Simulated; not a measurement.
# BaGaHSn, PBE: a self-consistent calculation at fixed positions

Program: an electronic-structure code (development build), plane waves with its own PAW datasets. The cell matches entry 4124016 of the Crystallography Open Database, at 1.040 times its volume per atom.

## Input

Lengths are in Å, energies in eV and positions fractional. Keys for the starting density, mixing and convergence are left out.

```yaml
crystal:
  lattice:
    - [4.619616, 0.0, 0.0]
    - [-2.309808, 4.000705, 0.0]
    - [0.0, 0.0, 5.368442]
  atoms:
    - { symbol: Ba, position: [0.0, 0.0, 0.0] }
    - { symbol: Ga, position: [0.6667, 0.3333, 0.5509] }
    - { symbol: H, position: [0.6667, 0.3333, 0.8737] }
    - { symbol: Sn, position: [0.3333, 0.6667, 0.4424] }
kpoints:
  mp_grid: { grid: [5, 5, 4], shift: [0.0, 0.0, 0.0] }
magnetization:
  spin_polarized: false
scf:
  occupations: { method: fermi_dirac }
  lower_state_search: "off"
hamiltonian:
  pseudopotentials: { kind: paw }
  xc: pbe
basis:
  ecutwfc: 420
```

## Result

- Free energy: -15774.6434 eV per cell, -3943.6609 eV per atom (its zero depends on the PAW datasets)
- Energy extrapolated to zero smearing: -15774.6394 eV per cell
- Valence electrons: 38
- k-points at the start of the run: 33
- Spin: not polarised

Electrons near each atom are the smooth valence density's integral over a sphere (radii in Å: Ba 1.40, Ga 1.40, H 0.66, Sn 1.40). The spheres may overlap, only waves up to 11 Å⁻¹ are summed, and the values aren't ionic charges.

| Atom | Electrons |
|---|---|
| Ba 1 | 7.35 |
| Ga 2 | 12.08 |
| H 3 | 0.65 |
| Sn 4 | 12.35 |

Long-wave Fourier components of the smooth valence density, as its integral over the cell times exp(-iG·r), in electrons:

| h k l | d, Å | Re | Im |
|---|---|---|---|
| 0 0 1 | 5.368 | -14.2 | 0.11 |
| 0 1 0 | 4.001 | -5.54 | -0.94 |
| 1 0 0 | 4.001 | -5.54 | 0.94 |
| 1 -1 0 | 4.001 | -5.55 | -0.94 |
| 0 1 1 | 3.208 | 17.8 | 0.10 |
| 0 1 -1 | 3.208 | 6.34 | 0.48 |
| 1 0 1 | 3.208 | 6.34 | -0.48 |
| 1 0 -1 | 3.208 | 17.8 | -0.10 |
| 1 -1 1 | 3.208 | 17.8 | 0.10 |
| 1 -1 -1 | 3.208 | 6.35 | 0.48 |
| 0 0 2 | 2.684 | 15.0 | 0.42 |
| 1 1 0 | 2.310 | 16.2 | 0.00 |
| 1 -2 0 | 2.310 | 16.2 | 0.00 |
| 2 -1 0 | 2.310 | 16.2 | 0.00 |

This state isn't known to be the ground state.
